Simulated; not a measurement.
# BaMoO3, r2SCAN: a self-consistent calculation at fixed positions

Program: an electronic-structure code (development build), plane waves with its own PAW datasets. The cell is a crystal's, with a point defect. It was generated, and needn't be a real material.

## Input

Lengths are in Å, energies in eV and positions fractional. Keys for the starting density, mixing and convergence are left out.

```yaml
crystal:
  lattice:
    - [4.002073, -0.029093, 0.057562]
    - [-0.018968, 4.115334, -0.012353]
    - [0.067612, -0.002182, 4.133504]
  atoms:
    - { symbol: Ba, position: [0.997582, 0.017489, 0.003157] }
    - { symbol: Mo, position: [0.486443, 0.47708, 0.485983] }
    - { symbol: O, position: [0.510251, 0.505656, 0.012049] }
    - { symbol: O, position: [0.019199, 0.511072, 0.526004] }
    - { symbol: O, position: [0.508491, 0.020764, 0.509325] }
kpoints:
  mp_grid: { grid: [5, 5, 4], shift: [0.5, 0.5, 0.5] }
magnetization:
  spin_polarized: false
scf:
  occupations: { method: gaussian, width: 0.2168 }
  lower_state_search: "off"
hamiltonian:
  pseudopotentials: { kind: paw }
  xc: r2scan
basis:
  ecutwfc: 500
```

## Result

- Free energy: -12642.5164 eV per cell, -2528.5033 eV per atom (its zero depends on the PAW datasets)
- Energy extrapolated to zero smearing: -12642.4702 eV per cell
- Valence electrons: 42
- k-points at the start of the run: 50
- Spin: not polarised

Electrons near each atom are the smooth valence density's integral over a sphere (radii in Å: Ba 1.40, Mo 1.40, O 0.95). The spheres may overlap, only waves up to 11 Å⁻¹ are summed, and the values aren't ionic charges.

| Atom | Electrons |
|---|---|
| Ba 1 | 7.41 |
| Mo 2 | 13.28 |
| O 3 | 5.74 |
| O 4 | 5.78 |
| O 5 | 5.77 |

Long-wave Fourier components of the smooth valence density, as the integral over the cell of the density times exp(-iG·r), in electrons:

| h k l | d, Å | Re | Im |
|---|---|---|---|
| 0 0 1 | 4.132 | -9.50 | -0.21 |
| 0 1 0 | 4.115 | -9.56 | -2.14 |
| 1 0 0 | 4.000 | -9.54 | -0.75 |
| 0 1 -1 | 2.921 | 6.17 | 0.69 |
| 1 0 1 | 2.919 | 6.27 | 2.65 |
| 0 1 1 | 2.911 | 5.89 | 1.61 |
| 1 -1 0 | 2.885 | 6.06 | -0.28 |
| 1 1 0 | 2.852 | 5.84 | 2.57 |
| 1 0 -1 | 2.831 | 5.85 | -0.13 |
| 1 -1 1 | 2.393 | 7.35 | -1.10 |
| 1 1 1 | 2.369 | 7.27 | -4.91 |
| 1 -1 -1 | 2.339 | 7.23 | 2.20 |
| 1 1 -1 | 2.326 | 7.22 | -1.59 |
| 0 0 2 | 2.066 | 14.9 | -1.11 |

This state isn't known to be the ground state.
